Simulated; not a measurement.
# Li2Se4, a composed functional: a self-consistent calculation at fixed positions

Program: an electronic-structure code (development build), plane waves with its own PAW datasets. The cell is a known structure type with other elements put in, at an estimated volume. It was generated, and needn't be a real material.

## Input

Lengths are in Å, energies in eV and positions fractional. Keys for the starting density, mixing and convergence are left out.

```yaml
crystal:
  lattice:
    - [0.0, 3.904624, 3.904624]
    - [3.904624, 0.0, 3.904624]
    - [3.904624, 3.904624, 0.0]
  atoms:
    - { symbol: Li, position: [0.0, 0.0, 0.0] }
    - { symbol: Li, position: [0.25, 0.25, 0.25] }
    - { symbol: Se, position: [0.625, 0.625, 0.625] }
    - { symbol: Se, position: [0.125, 0.625, 0.625] }
    - { symbol: Se, position: [0.625, 0.625, 0.125] }
    - { symbol: Se, position: [0.625, 0.125, 0.625] }
kpoints:
  mp_grid: { grid: [2, 2, 2], shift: [0, 0, 0] }
magnetization:
  spin_polarized: false
scf:
  occupations: { method: cold, width: 0.0511 }
hamiltonian:
  pseudopotentials: { kind: paw }
  xc: { exchange: pbe, correlation: pbe, exx: { coeff: 0.13 } }
basis:
  ecutwfc: 420
```

## Result

The hybrid ran on the mesh above. Its free energy and density were then corrected to a 4×4×4 mesh, by adding the change that a PBE run showed between the two meshes.

- Free energy: -22287.7000 eV per cell, -3714.6167 eV per atom (its zero depends on the PAW datasets)
- Valence electrons: 70
- k-points at the start of the run: 3
- Spin: not polarised

Electrons near each atom are the smooth valence density's integral over a sphere (radii in Å: Li 1.40, Se 1.40). The spheres may overlap, only waves up to 11 Å⁻¹ are summed, and the values aren't ionic charges.

| Atom | Electrons |
|---|---|
| Li 1 | 2.26 |
| Li 2 | 2.26 |
| Se 3 | 14.98 |
| Se 4 | 14.98 |
| Se 5 | 14.98 |
| Se 6 | 14.98 |

Long-wave Fourier components of the smooth valence density, as its integral over the cell times exp(-iG·r), in electrons:

| h k l | d, Å | Re | Im |
|---|---|---|---|
| 0 1 0 | 4.509 | -16.6 | 16.6 |
| 1 0 0 | 4.509 | -16.6 | 16.6 |
| 0 0 1 | 4.509 | -16.6 | 16.6 |
| 1 1 1 | 4.509 | -16.6 | -16.6 |
| 1 -1 0 | 2.761 | 3.13 | 0.00 |
| 0 1 -1 | 2.761 | 3.13 | 0.00 |
| 1 0 -1 | 2.761 | 3.13 | 0.00 |
| 1 2 1 | 2.761 | 3.13 | 0.00 |
| 2 1 1 | 2.761 | 3.13 | 0.00 |
| 1 1 2 | 2.761 | 3.13 | 0.00 |
| 1 2 0 | 2.355 | 14.5 | 14.5 |
| 1 -1 1 | 2.355 | 14.5 | -14.5 |
| 1 -1 -1 | 2.355 | 14.5 | 14.5 |
| 2 1 0 | 2.355 | 14.5 | 14.5 |

This state isn't known to be the ground state.
